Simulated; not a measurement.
# Cd2Zn2Se6, PBE with spin-orbit coupling: a self-consistent calculation at fixed positions

Program: an electronic-structure code (development build), plane waves with its own PAW datasets. The cell is a known structure type with other elements put in, at an estimated volume. It was generated, and needn't be a real material.

## Input

Lengths are in Å, energies in eV and positions fractional. Keys for the starting density, mixing and convergence are left out.

```yaml
crystal:
  lattice:
    - [3.202941, 5.547654, 0.0]
    - [-3.202941, 5.547654, 0.0]
    - [-3.202941, 1.849215, 6.68652]
  atoms:
    - { symbol: Cd, position: [0.3291, 0.3418, 0.9873] }
    - { symbol: Cd, position: [0.67128, 0.65744, 0.01394] }
    - { symbol: Zn, position: [0.0567, 0.8866, 0.17] }
    - { symbol: Zn, position: [0.9424, 0.1152, 0.8271] }
    - { symbol: Se, position: [0.7651, 0.1362, 0.2603] }
    - { symbol: Se, position: [0.0987, 0.5048, 0.2603] }
    - { symbol: Se, position: [0.3965, 0.8384, 0.2603] }
    - { symbol: Se, position: [0.2303, 0.8648, 0.7413] }
    - { symbol: Se, position: [0.9049, 0.489, 0.7413] }
    - { symbol: Se, position: [0.6061, 0.1636, 0.7413] }
kpoints:
  mp_grid: { grid: [4, 4, 3], shift: [0.0, 0.5, 0.0] }
magnetization:
  noncollinear: true
  spin_orbit: true
scf:
  occupations: { method: fermi_dirac }
hamiltonian:
  pseudopotentials: { kind: paw_fr }
  xc: pbe
basis:
  ecutwfc: 420
```

## Result

- Free energy: -55965.4658 eV per cell, -5596.5466 eV per atom (its zero depends on the PAW datasets)
- Energy extrapolated to zero smearing: -55965.3182 eV per cell
- Valence electrons: 160
- k-points at the start of the run: 24
- Spin: spinor wavefunctions, with every site's spin moment under 0.01 μB

Electrons near each atom are the smooth valence density's integral over a sphere (radii in Å: Cd 1.40, Zn 1.40, Se 1.40). The spheres may overlap, only waves up to 11 Å⁻¹ are summed, and the values aren't ionic charges.

| Atom | Electrons |
|---|---|
| Cd 1 | 18.67 |
| Cd 2 | 18.66 |
| Zn 3 | 12.38 |
| Zn 4 | 12.55 |
| Se 5 | 15.06 |
| Se 6 | 15.06 |
| Se 7 | 15.06 |
| Se 8 | 15.09 |
| Se 9 | 15.09 |
| Se 10 | 15.09 |

Long-wave Fourier components of the smooth valence density, as its integral over the cell times exp(-iG·r), in electrons:

| h k l | d, Å | Re | Im |
|---|---|---|---|
| 0 0 1 | 6.686 | 41.3 | -0.02 |
| 0 1 1 | 5.347 | 7.00 | 0.06 |
| 1 0 0 | 5.347 | 6.99 | 0.04 |
| 1 1 0 | 5.347 | 6.99 | -0.04 |
| 0 1 0 | 4.854 | 1.90 | -0.80 |
| 1 0 -1 | 4.854 | 1.89 | -0.82 |
| 1 1 1 | 4.854 | 1.90 | 0.82 |
| 1 1 -1 | 3.720 | -14.4 | -0.75 |
| 0 1 2 | 3.720 | -14.4 | 0.75 |
| 1 0 1 | 3.720 | -14.4 | 0.75 |
| 0 0 2 | 3.343 | -50.3 | 0.29 |
| 0 1 -1 | 3.251 | -24.9 | 0.01 |
| 1 0 -2 | 3.251 | -24.9 | 0.00 |
| 1 1 2 | 3.251 | -24.9 | 0.00 |

This state isn't known to be the ground state.
